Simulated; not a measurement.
# Fe2Na, HSE06: a self-consistent calculation at fixed positions

Program: an electronic-structure code (development build), plane waves with its own PAW datasets. The cell is a known structure type with other elements put in, at an estimated volume. It was generated, and needn't be a real material.

## Input

Lengths are in Å, energies in eV and positions fractional. Keys for the starting density, mixing and convergence are left out.

```yaml
crystal:
  lattice:
    - [2.155839, 3.734022, 0.0]
    - [-2.155839, 3.734022, 0.0]
    - [0.0, 0.0, 2.769625]
  atoms:
    - { symbol: Fe, position: [0.3333, 0.3334, 0.5] }
    - { symbol: Fe, position: [0.6666, 0.6667, 0.5] }
    - { symbol: Na, position: [0.0, 0.0, 0.0] }
kpoints:
  mp_grid: { grid: [3, 3, 4], shift: [0, 0, 0] }
magnetization:
  spin_polarized: false
scf:
  occupations: { method: fermi_dirac }
hamiltonian:
  pseudopotentials: { kind: paw }
  xc: hse06
basis:
  ecutwfc: 420
```

## Result

The hybrid ran on the mesh above. Its free energy and density were then corrected to a 5×5×6 mesh, by adding the change that a PBE run showed between the two meshes.

- Free energy: -10437.1688 eV per cell, -3479.0563 eV per atom (its zero depends on the PAW datasets)
- Valence electrons: 41
- k-points at the start of the run: 12
- Spin: not polarised

Electrons near each atom are the smooth valence density's integral over a sphere (radii in Å: Fe 1.40, Na 1.40). The spheres may overlap, only waves up to 11 Å⁻¹ are summed, and the values aren't ionic charges.

| Atom | Electrons |
|---|---|
| Fe 1 | 15.46 |
| Fe 2 | 15.46 |
| Na 3 | 8.66 |

Long-wave Fourier components of the smooth valence density, as its integral over the cell times exp(-iG·r), in electrons:

| h k l | d, Å | Re | Im |
|---|---|---|---|
| 0 1 0 | 3.734 | -5.47 | 0.00 |
| 1 0 0 | 3.734 | -5.47 | 0.00 |
| 1 1 0 | 3.734 | -5.47 | 0.00 |
| 0 0 1 | 2.770 | -15.4 | 0.00 |
| 0 1 1 | 2.224 | 15.0 | 0.00 |
| 0 1 -1 | 2.224 | 15.0 | 0.00 |
| 1 0 1 | 2.224 | 15.0 | 0.00 |
| 1 0 -1 | 2.224 | 15.0 | 0.00 |
| 1 1 1 | 2.224 | 15.0 | 0.00 |
| 1 1 -1 | 2.224 | 15.0 | 0.00 |
| 1 -1 0 | 2.156 | 23.4 | 0.01 |
| 1 2 0 | 2.156 | 23.4 | -0.01 |
| 2 1 0 | 2.156 | 23.4 | 0.01 |
| 0 2 0 | 1.867 | -2.61 | 0.00 |

This state isn't known to be the ground state.
